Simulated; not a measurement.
# Na2Zr2O6, PBE: a self-consistent calculation at fixed positions

Program: an electronic-structure code (development build), plane waves with its own PAW datasets. The cell is a known structure type with other elements put in, at an estimated volume. It was generated, and needn't be a real material.

## Input

Lengths are in Å, energies in eV and positions fractional. Keys for the starting density, mixing and convergence are left out.

```yaml
crystal:
  lattice:
    - [2.528964, 4.380293, 0.0]
    - [-2.528964, 4.380293, 0.0]
    - [0.0, -2.920192, 5.067154]
  atoms:
    - { symbol: Na, position: [0.6391, 0.6391, 0.9173] }
    - { symbol: Na, position: [0.3609, 0.3609, 0.0827] }
    - { symbol: Zr, position: [0.83904, 0.83904, 0.51712] }
    - { symbol: Zr, position: [0.16096, 0.16096, 0.48288] }
    - { symbol: O, position: [0.8099, 0.0413, 0.2914] }
    - { symbol: O, position: [0.4402, 0.8099, 0.2914] }
    - { symbol: O, position: [0.0413, 0.4402, 0.2914] }
    - { symbol: O, position: [0.1901, 0.9587, 0.7086] }
    - { symbol: O, position: [0.5598, 0.1901, 0.7086] }
    - { symbol: O, position: [0.9587, 0.5598, 0.7086] }
kpoints:
  mp_grid: { grid: [4, 4, 4], shift: [0.0, 0.0, 0.0] }
magnetization:
  spin_polarized: false
scf:
  occupations: { method: fermi_dirac }
  lower_state_search: "off"
hamiltonian:
  pseudopotentials: { kind: paw }
  xc: pbe
basis:
  ecutwfc: 420
```

## Result

- Free energy: -14747.3901 eV per cell, -1474.7390 eV per atom (its zero depends on the PAW datasets)
- Energy extrapolated to zero smearing: -14747.2059 eV per cell
- Valence electrons: 78
- k-points at the start of the run: 14
- Spin: not polarised

Electrons near each atom are the smooth valence density's integral over a sphere (radii in Å: Na 1.40, Zr 1.40, O 0.95). The spheres may overlap, only waves up to 11 Å⁻¹ are summed, and the values aren't ionic charges.

| Atom | Electrons |
|---|---|
| Na 1 | 8.58 |
| Na 2 | 8.58 |
| Zr 3 | 12.10 |
| Zr 4 | 12.10 |
| O 5 | 5.85 |
| O 6 | 5.85 |
| O 7 | 5.85 |
| O 8 | 5.85 |
| O 9 | 5.85 |
| O 10 | 5.85 |

Long-wave Fourier components of the smooth valence density, as its integral over the cell times exp(-iG·r), in electrons:

| h k l | d, Å | Re | Im |
|---|---|---|---|
| 0 0 1 | 5.067 | -12.7 | 0.00 |
| 0 1 0 | 4.209 | 3.17 | 0.00 |
| 1 0 0 | 4.209 | 3.17 | 0.00 |
| 1 1 -1 | 4.209 | 3.17 | 0.00 |
| 0 1 -1 | 3.795 | -13.1 | 0.00 |
| 1 0 -1 | 3.795 | -13.1 | 0.00 |
| 1 1 0 | 3.795 | -13.1 | 0.00 |
| 0 1 1 | 2.871 | -17.6 | 0.00 |
| 1 0 1 | 2.871 | -17.6 | 0.00 |
| 1 1 -2 | 2.871 | -17.6 | 0.00 |
| 0 0 2 | 2.534 | -4.94 | 0.00 |
| 1 2 -1 | 2.529 | 11.1 | 0.00 |
| 1 -1 0 | 2.529 | 11.1 | 0.00 |
| 2 1 -1 | 2.529 | 11.1 | 0.00 |

This state isn't known to be the ground state.
